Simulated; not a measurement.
# SO4Zn, r2SCAN: a self-consistent calculation at fixed positions

Program: an electronic-structure code (development build), plane waves with its own PAW datasets. The cell matches entry 1539120 of the Crystallography Open Database, at 1.028 times its volume per atom.

## Input

Lengths are in Å, energies in eV and positions fractional. Keys for the starting density, mixing and convergence are left out.

```yaml
crystal:
  lattice:
    - [0.0, 3.621415, 3.621415]
    - [3.621415, 0.0, 3.621415]
    - [3.621415, 3.621415, 0.0]
  atoms:
    - { symbol: S, position: [0.0, 0.0, 0.0] }
    - { symbol: O, position: [0.88, 0.88, 0.88] }
    - { symbol: O, position: [0.88, 0.88, 0.36] }
    - { symbol: O, position: [0.36, 0.88, 0.88] }
    - { symbol: O, position: [0.88, 0.36, 0.88] }
    - { symbol: Zn, position: [0.75, 0.75, 0.75] }
kpoints:
  mp_grid: { grid: [4, 4, 4], shift: [0.0, 0.0, 0.0] }
magnetization:
  spin_polarized: false
scf:
  occupations: { method: fermi_dirac }
  lower_state_search: "off"
hamiltonian:
  pseudopotentials: { kind: paw }
  xc: r2scan
basis:
  ecutwfc: 500
```

## Result

- Free energy: -6500.4770 eV per cell, -1083.4128 eV per atom (its zero depends on the PAW datasets)
- Energy extrapolated to zero smearing: -6500.4770 eV per cell
- Valence electrons: 42
- k-points at the start of the run: 8
- Spin: not polarised

Electrons near each atom are the smooth valence density's integral over a sphere (radii in Å: S 1.32, O 0.95, Zn 1.40). The spheres may overlap, only waves up to 11 Å⁻¹ are summed, and the values aren't ionic charges.

| Atom | Electrons |
|---|---|
| S 1 | 9.59 |
| O 2 | 6.12 |
| O 3 | 6.12 |
| O 4 | 6.12 |
| O 5 | 6.12 |
| Zn 6 | 15.15 |

Long-wave Fourier components of the smooth valence density, as the integral over the cell of the density times exp(-iG·r), in electrons:

| h k l | d, Å | Re | Im |
|---|---|---|---|
| 1 1 1 | 4.182 | 11.5 | -16.3 |
| 0 0 1 | 4.182 | 11.5 | 16.3 |
| 0 1 0 | 4.182 | 11.5 | 16.3 |
| 1 0 0 | 4.182 | 11.5 | 16.3 |
| 0 1 1 | 3.621 | -4.96 | 0.00 |
| 1 0 1 | 3.621 | -4.96 | 0.00 |
| 1 1 0 | 3.621 | -4.96 | 0.00 |
| 0 1 -1 | 2.561 | 9.24 | 0.00 |
| 1 0 -1 | 2.561 | 9.24 | 0.00 |
| 1 1 2 | 2.561 | 9.24 | 0.00 |
| 1 2 1 | 2.561 | 9.24 | 0.00 |
| 1 -1 0 | 2.561 | 9.24 | 0.00 |
| 2 1 1 | 2.561 | 9.24 | 0.00 |
| 0 1 2 | 2.184 | -3.64 | -1.92 |

This state isn't known to be the ground state.
